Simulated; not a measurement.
# Mo2Ta2N, PBE: a self-consistent calculation at fixed positions

Program: an electronic-structure code (development build), plane waves with its own PAW datasets. The cell is a crystal's, with a point defect. It was generated, and needn't be a real material.

## Input

Lengths are in Å, energies in eV and positions fractional. Keys for the starting density, mixing and convergence are left out.

```yaml
crystal:
  lattice:
    - [3.012164, -0.006114, -0.005788]
    - [-0.006114, 3.016529, -0.003041]
    - [-0.014654, -0.007699, 7.637483]
  atoms:
    - { symbol: Mo, position: [0.053907, 0.480354, 0.89389] }
    - { symbol: Mo, position: [0.476893, 0.0339, 0.108749] }
    - { symbol: Ta, position: [0.042119, 0.531341, 0.33679] }
    - { symbol: Ta, position: [0.552405, 0.021098, 0.666939] }
    - { symbol: "N", position: [0.999952, 0.46639, 0.626472] }
kpoints:
  mp_grid: { grid: [6, 6, 3], shift: [0.0, 0.0, 0.0] }
magnetization:
  spin_polarized: false
scf:
  occupations: { method: fermi_dirac }
  lower_state_search: "off"
hamiltonian:
  pseudopotentials: { kind: paw }
  xc: pbe
basis:
  ecutwfc: 420
```

## Result

- Free energy: -30161.2079 eV per cell, -6032.2416 eV per atom (its zero depends on the PAW datasets)
- Energy extrapolated to zero smearing: -30161.1449 eV per cell
- Valence electrons: 59
- k-points at the start of the run: 56
- Spin: not polarised

Electrons near each atom are the smooth valence density's integral over a sphere (radii in Å: Mo 1.40, Ta 1.40, N 1.02). The spheres may overlap, only waves up to 11 Å⁻¹ are summed, and the values aren't ionic charges.

| Atom | Electrons |
|---|---|
| Mo 1 | 13.26 |
| Mo 2 | 13.06 |
| Ta 3 | 11.38 |
| Ta 4 | 11.87 |
| N 5 | 5.26 |

Long-wave Fourier components of the smooth valence density, as its integral over the cell times exp(-iG·r), in electrons:

| h k l | d, Å | Re | Im |
|---|---|---|---|
| 0 0 1 | 7.637 | 4.79 | 3.27 |
| 0 0 2 | 3.819 | -4.02 | -3.69 |
| 0 1 0 | 3.017 | -3.28 | -2.97 |
| 1 0 0 | 3.012 | 3.08 | -3.30 |
| 0 1 -1 | 2.808 | 0.28 | -0.85 |
| 1 0 -1 | 2.806 | -0.27 | -3.88 |
| 0 1 1 | 2.804 | 3.88 | -2.39 |
| 1 0 1 | 2.798 | -4.85 | -1.89 |
| 0 0 3 | 2.546 | 6.97 | 1.82 |
| 0 1 -2 | 2.369 | 2.04 | 16.0 |
| 1 0 -2 | 2.369 | -3.23 | -16.8 |
| 0 1 2 | 2.365 | -2.83 | -16.9 |
| 1 0 2 | 2.361 | 3.68 | 15.1 |
| 1 -1 0 | 2.136 | -19.0 | 1.99 |

This state isn't known to be the ground state.
